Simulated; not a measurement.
# Hg2RhHf, PBE: a self-consistent calculation at fixed positions

Program: an electronic-structure code (development build), plane waves with its own PAW datasets. The cell is a known structure type with other elements put in, then strained and with its atoms displaced. It was generated, and needn't be a real material.

## Input

Lengths are in Å, energies in eV and positions fractional. Keys for the starting density, mixing and convergence are left out.

```yaml
crystal:
  lattice:
    - [-0.04545, 3.497208, 3.571887]
    - [3.514742, -0.017426, 3.543863]
    - [3.569122, 3.523564, -0.071806]
  atoms:
    - { symbol: Hg, position: [0.879897, 0.051276, 0.039434] }
    - { symbol: Hg, position: [0.725388, 0.8273, 0.692056] }
    - { symbol: Rh, position: [0.404298, 0.584229, 0.403662] }
    - { symbol: Hf, position: [0.260291, 0.25908, 0.245356] }
kpoints:
  mp_grid: { grid: [4, 5, 4], shift: [0.0, 0.0, 0.5] }
magnetization:
  spin_polarized: false
scf:
  occupations: { method: fermi_dirac }
  lower_state_search: "off"
hamiltonian:
  pseudopotentials: { kind: paw }
  xc: pbe
basis:
  ecutwfc: 420
```

## Result

- Free energy: -49750.1304 eV per cell, -12437.5326 eV per atom (its zero depends on the PAW datasets)
- Energy extrapolated to zero smearing: -49750.0851 eV per cell
- Valence electrons: 83
- k-points at the start of the run: 40
- Spin: not polarised

Electrons near each atom are the smooth valence density's integral over a sphere (radii in Å: Hg 1.40, Rh 1.40, Hf 1.40). The spheres may overlap, only waves up to 11 Å⁻¹ are summed, and the values aren't ionic charges.

| Atom | Electrons |
|---|---|
| Hg 1 | 18.72 |
| Hg 2 | 18.58 |
| Rh 3 | 16.11 |
| Hf 4 | 23.83 |

Long-wave Fourier components of the smooth valence density, as its integral over the cell times exp(-iG·r), in electrons:

| h k l | d, Å | Re | Im |
|---|---|---|---|
| 0 0 1 | 4.167 | -0.86 | -17.4 |
| 1 0 0 | 4.126 | -3.48 | -2.19 |
| 0 1 0 | 4.085 | 9.13 | -4.99 |
| 1 1 1 | 4.058 | 7.19 | -0.49 |
| 1 1 0 | 3.592 | -7.35 | 13.9 |
| 0 1 1 | 3.564 | -9.08 | -4.48 |
| 1 0 1 | 3.519 | -14.7 | 11.9 |
| 1 0 -1 | 2.566 | 40.9 | 5.32 |
| 0 1 -1 | 2.529 | 36.6 | -18.3 |
| 1 1 2 | 2.507 | 37.7 | 11.0 |
| 1 -1 0 | 2.501 | 32.2 | 23.4 |
| 2 1 1 | 2.499 | 33.7 | 16.5 |
| 1 2 1 | 2.495 | 43.3 | -6.88 |
| 1 1 -1 | 2.185 | 3.90 | 2.91 |

This state isn't known to be the ground state.
